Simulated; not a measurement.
# O2Br3Zr7, RPBE: a self-consistent calculation at fixed positions

Program: an electronic-structure code (development build), plane waves with its own PAW datasets. The cell is a known structure type with other elements put in, then strained and with its atoms displaced. It was generated, and needn't be a real material.

## Input

Lengths are in Å, energies in eV and positions fractional. Keys for the starting density, mixing and convergence are left out.

```yaml
crystal:
  lattice:
    - [-0.003774, 4.41646, -0.003757]
    - [4.411731, -0.003774, 0.003278]
    - [2.1952, 2.216404, -11.829671]
  atoms:
    - { symbol: O, position: [0.076545, 0.111688, 0.807473] }
    - { symbol: O, position: [0.923876, 0.928357, 0.173361] }
    - { symbol: Br, position: [0.300113, 0.27796, 0.372184] }
    - { symbol: Br, position: [0.671079, 0.710981, 0.624883] }
    - { symbol: Zr, position: [0.601466, 0.103857, 0.818771] }
    - { symbol: Zr, position: [0.086485, 0.586512, 0.809038] }
    - { symbol: Zr, position: [0.407259, 0.903034, 0.183231] }
    - { symbol: Zr, position: [0.862848, 0.456645, 0.190086] }
    - { symbol: Zr, position: [0.978224, 0.973033, 0.006474] }
    - { symbol: Br, position: [0.541266, 0.543324, 0.997182] }
    - { symbol: Zr, position: [0.190114, 0.196958, 0.623878] }
    - { symbol: Zr, position: [0.820349, 0.791241, 0.37893] }
kpoints:
  mp_grid: { grid: [4, 4, 2], shift: [0.5, 0.0, 0.5] }
magnetization:
  spin_polarized: false
scf:
  occupations: { method: fermi_dirac }
  lower_state_search: "off"
hamiltonian:
  pseudopotentials: { kind: paw }
  xc: rpbe
basis:
  ecutwfc: 420
```

## Result

- Free energy: -38841.0329 eV per cell, -3236.7527 eV per atom (its zero depends on the PAW datasets)
- Energy extrapolated to zero smearing: -38840.8270 eV per cell
- Valence electrons: 117
- k-points at the start of the run: 16
- Spin: not polarised

Electrons near each atom are the smooth valence density's integral over a sphere (radii in Å: O 0.95, Br 1.40, Zr 1.40). The spheres may overlap, only waves up to 11 Å⁻¹ are summed, and the values aren't ionic charges.

| Atom | Electrons |
|---|---|
| O 1 | 5.84 |
| O 2 | 5.88 |
| Br 3 | 6.11 |
| Br 4 | 6.10 |
| Zr 5 | 10.34 |
| Zr 6 | 10.34 |
| Zr 7 | 10.36 |
| Zr 8 | 10.43 |
| Zr 9 | 10.47 |
| Br 10 | 6.18 |
| Zr 11 | 10.06 |
| Zr 12 | 9.99 |

Long-wave Fourier components of the smooth valence density, as its integral over the cell times exp(-iG·r), in electrons:

| h k l | d, Å | Re | Im |
|---|---|---|---|
| 0 0 1 | 11.829 | 14.9 | -0.04 |
| 0 0 2 | 5.915 | -18.9 | -1.42 |
| 1 0 1 | 4.343 | 14.6 | 4.66 |
| 1 0 0 | 4.340 | 15.0 | 4.17 |
| 0 1 0 | 4.338 | 13.6 | 3.52 |
| 0 1 1 | 4.336 | 18.1 | 2.87 |
| 0 0 3 | 3.943 | -10.0 | -2.38 |
| 1 0 2 | 3.856 | -5.15 | 2.15 |
| 0 1 -1 | 3.853 | -7.12 | 2.53 |
| 1 0 -1 | 3.851 | -5.57 | 2.57 |
| 0 1 2 | 3.848 | 0.64 | 0.97 |
| 1 0 3 | 3.231 | 0.79 | -5.03 |
| 0 1 -2 | 3.229 | 0.41 | 3.66 |
| 1 0 -2 | 3.226 | 0.72 | 0.58 |

This state isn't known to be the ground state.
